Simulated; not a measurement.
# Ge2BLi4, PBEsol: a self-consistent calculation at fixed positions

Program: an electronic-structure code (development build), plane waves with its own PAW datasets. The cell is strained, with displaced atoms. It was generated, and needn't be a real material.

## Input

Lengths are in Å, energies in eV and positions fractional. Keys for the starting density, mixing and convergence are left out.

```yaml
crystal:
  lattice:
    - [4.486723, -0.001699, -0.063032]
    - [-2.244833, 3.881498, 0.08025]
    - [-2.330149, 1.371442, 6.245943]
  atoms:
    - { symbol: Ge, position: [0.452042, 0.653474, 0.223576] }
    - { symbol: Ge, position: [0.197839, 0.667525, 0.779358] }
    - { symbol: B, position: [0.060977, 0.812313, 0.370704] }
    - { symbol: Li, position: [0.766738, 0.043915, 0.481781] }
    - { symbol: Li, position: [0.646928, 0.207582, 0.135078] }
    - { symbol: Li, position: [0.903199, 0.990394, 0.978934] }
    - { symbol: Li, position: [0.508205, 0.40487, 0.616562] }
kpoints:
  mp_grid: { grid: [5, 5, 3], shift: [0.0, 0.0, 0.0] }
magnetization:
  spin_polarized: false
scf:
  occupations: { method: fermi_dirac, width: 0.0127 }
  lower_state_search: "off"
hamiltonian:
  pseudopotentials: { kind: paw }
  xc: pbesol
basis:
  ecutwfc: 420
```

## Result

- Free energy: -9469.8395 eV per cell, -1352.8342 eV per atom (its zero depends on the PAW datasets)
- Energy extrapolated to zero smearing: -9469.8387 eV per cell
- Valence electrons: 43
- k-points at the start of the run: 38
- Spin: not polarised

Electrons near each atom are the smooth valence density's integral over a sphere (radii in Å: Ge 1.40, B 1.15, Li 1.40). The spheres may overlap, only waves up to 11 Å⁻¹ are summed, and the values aren't ionic charges.

| Atom | Electrons |
|---|---|
| Ge 1 | 12.94 |
| Ge 2 | 12.74 |
| B 3 | 2.26 |
| Li 4 | 2.77 |
| Li 5 | 3.00 |
| Li 6 | 2.81 |
| Li 7 | 2.77 |

Long-wave Fourier components of the smooth valence density, as its integral over the cell times exp(-iG·r), in electrons:

| h k l | d, Å | Re | Im |
|---|---|---|---|
| 0 0 1 | 6.195 | 2.47 | -1.98 |
| 1 -1 -1 | 3.830 | -9.15 | 13.8 |
| 1 0 0 | 3.792 | -6.67 | -9.09 |
| 0 1 0 | 3.779 | -7.91 | 16.4 |
| 0 1 1 | 3.612 | -0.78 | 1.07 |
| 1 0 -1 | 3.598 | -7.52 | -13.8 |
| 1 -1 0 | 3.537 | -5.99 | 11.5 |
| 0 0 2 | 3.098 | -15.1 | -1.05 |
| 1 -1 -2 | 3.035 | 6.54 | -3.95 |
| 1 0 1 | 2.962 | 7.04 | 9.36 |
| 0 1 -1 | 2.942 | -0.31 | 3.28 |
| 0 1 2 | 2.718 | 8.25 | -12.5 |
| 1 0 -2 | 2.701 | 3.50 | 4.99 |
| 1 -1 1 | 2.637 | 4.85 | -6.91 |

This state isn't known to be the ground state.
